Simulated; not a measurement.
# Co8Si2Y2, r2SCAN: a self-consistent calculation at fixed positions

Program: an electronic-structure code (development build), plane waves with its own PAW datasets. The cell is a known structure type with other elements put in, then strained and with its atoms displaced. It was generated, and needn't be a real material.

## Input

Lengths are in Å, energies in eV and positions fractional. Keys for the starting density, mixing and convergence are left out.

```yaml
crystal:
  lattice:
    - [5.338115, -0.05449, -0.016865]
    - [-2.716247, 4.567269, 0.077081]
    - [-0.023157, 0.108844, 7.213747]
  atoms:
    - { symbol: Co, position: [0.330854, 0.664456, 0.010381] }
    - { symbol: Co, position: [0.662697, 0.345067, 0.995051] }
    - { symbol: Si, position: [0.330939, 0.680629, 0.506592] }
    - { symbol: Si, position: [0.668011, 0.329972, 0.502924] }
    - { symbol: "Y", position: [0.994142, 0.99051, 0.503951] }
    - { symbol: "Y", position: [0.008435, 0.004123, 0.005216] }
    - { symbol: Co, position: [0.510303, 0.006103, 0.28678] }
    - { symbol: Co, position: [0.470358, 0.485407, 0.297313] }
    - { symbol: Co, position: [0.99201, 0.512572, 0.284969] }
    - { symbol: Co, position: [0.997909, 0.505872, 0.702363] }
    - { symbol: Co, position: [0.503854, 0.504587, 0.731616] }
    - { symbol: Co, position: [0.500568, 0.012839, 0.732068] }
kpoints:
  mp_grid: { grid: [4, 4, 3], shift: [0.0, 0.0, 0.5] }
magnetization:
  spin_polarized: false
scf:
  occupations: { method: gaussian, width: 0.0125 }
  lower_state_search: "off"
hamiltonian:
  pseudopotentials: { kind: paw }
  xc: r2scan
basis:
  ecutwfc: 500
```

## Result

- Free energy: -50048.9325 eV per cell, -4170.7444 eV per atom (its zero depends on the PAW datasets)
- Energy extrapolated to zero smearing: -50048.9317 eV per cell
- Valence electrons: 166
- k-points at the start of the run: 26
- Spin: not polarised

Electrons near each atom are the smooth valence density's integral over a sphere (radii in Å: Co 1.39, Si 1.40, Y 1.40). The spheres may overlap, only waves up to 11 Å⁻¹ are summed, and the values aren't ionic charges.

| Atom | Electrons |
|---|---|
| Co 1 | 16.55 |
| Co 2 | 16.57 |
| Si 3 | 4.59 |
| Si 4 | 4.66 |
| Y 5 | 8.96 |
| Y 6 | 8.70 |
| Co 7 | 17.12 |
| Co 8 | 17.01 |
| Co 9 | 17.06 |
| Co 10 | 17.20 |
| Co 11 | 16.93 |
| Co 12 | 17.05 |

Long-wave Fourier components of the smooth valence density, as its integral over the cell times exp(-iG·r), in electrons:

| h k l | d, Å | Re | Im |
|---|---|---|---|
| 0 0 1 | 7.211 | 5.26 | 0.16 |
| 1 -1 0 | 4.642 | -30.6 | -3.13 |
| 1 0 0 | 4.560 | -31.4 | -0.87 |
| 0 1 0 | 4.538 | -32.4 | -0.17 |
| 1 -1 -1 | 3.940 | -7.17 | -1.04 |
| 0 1 1 | 3.894 | -4.61 | 0.02 |
| 1 0 1 | 3.872 | -11.7 | -1.78 |
| 1 -1 1 | 3.867 | -1.74 | 0.30 |
| 1 0 -1 | 3.837 | -6.45 | 0.63 |
| 0 1 -1 | 3.789 | -5.91 | -0.05 |
| 0 0 2 | 3.606 | -30.9 | 3.86 |
| 1 -1 -2 | 2.876 | 18.3 | -2.43 |
| 0 1 2 | 2.865 | 18.9 | 1.55 |
| 1 0 2 | 2.842 | 18.9 | -8.69 |

This state isn't known to be the ground state.
